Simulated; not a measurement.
# Cu4, a composed functional: a self-consistent calculation at fixed positions

Program: an electronic-structure code (development build), plane waves with its own PAW datasets. The cell is a known structure type with other elements put in, at an estimated volume. It was generated, and needn't be a real material.

## Input

Lengths are in Å, energies in eV and positions fractional. Keys for the starting density, mixing and convergence are left out.

```yaml
crystal:
  lattice:
    - [6.429669, 0.0, 0.0]
    - [0.0, 6.429669, 0.0]
    - [0.0, 0.0, 6.429669]
  atoms:
    - { symbol: Cu, position: [0.03, 0.03, 0.03], spin: 1.0 }
    - { symbol: Cu, position: [0.47, 0.97, 0.53], spin: -1.0 }
    - { symbol: Cu, position: [0.53, 0.47, 0.97], spin: 1.0 }
    - { symbol: Cu, position: [0.97, 0.53, 0.47], spin: -1.0 }
kpoints:
  mp_grid: { grid: [3, 3, 3], shift: [0, 0, 0] }
magnetization:
  spin_polarized: true
scf:
  occupations: { method: methfessel_paxton, width: 0.015 }
hamiltonian:
  pseudopotentials: { kind: paw }
  xc: { exchange: pbe, correlation: pbe, exx: { coeff: 0.131 } }
basis:
  ecutwfc: 420
```

## Result

- Free energy: -26486.8072 eV per cell, -6621.7018 eV per atom (its zero depends on the PAW datasets)
- Energy extrapolated to zero smearing: -26486.8072 eV per cell
- Valence electrons: 76
- k-points at the start of the run: 10
- Spin: collinear
- Total spin moment of the cell: about -0.1 μB

Electrons near each atom are the smooth valence density's integral over a sphere (radii in Å: Cu 1.40). The spheres may overlap, only waves up to 11 Å⁻¹ are summed, and the values aren't ionic charges. The spin moments are the program's own, from other spheres that don't overlap.

| Atom | Electrons | Spin moment, μB |
|---|---|---|
| Cu 1 | 17.91 | 0.32 |
| Cu 2 | 17.91 | -0.35 |
| Cu 3 | 17.91 | 0.32 |
| Cu 4 | 17.91 | -0.35 |

Long-wave Fourier components of the smooth valence density, as its integral over the cell times exp(-iG·r), in electrons:

| h k l | d, Å | Re | Im |
|---|---|---|---|
| 0 1 1 | 4.546 | 0.00 | -12.3 |
| 0 1 -1 | 4.546 | 0.00 | -12.3 |
| 1 0 1 | 4.546 | 0.00 | -12.4 |
| 1 0 -1 | 4.546 | 0.00 | 12.4 |
| 1 1 0 | 4.546 | 0.00 | -12.4 |
| 1 -1 0 | 4.546 | 0.00 | -12.4 |
| 1 1 1 | 3.712 | 59.8 | 0.42 |
| 1 1 -1 | 3.712 | 59.8 | -0.42 |
| 1 -1 1 | 3.712 | 59.8 | -0.42 |
| 1 -1 -1 | 3.712 | 59.8 | 0.42 |
| 0 0 2 | 3.215 | 55.9 | 0.00 |
| 0 2 0 | 3.215 | 55.9 | 0.00 |
| 2 0 0 | 3.215 | 55.9 | 0.00 |
| 0 1 2 | 2.875 | 0.00 | -20.8 |

This state isn't known to be the ground state.
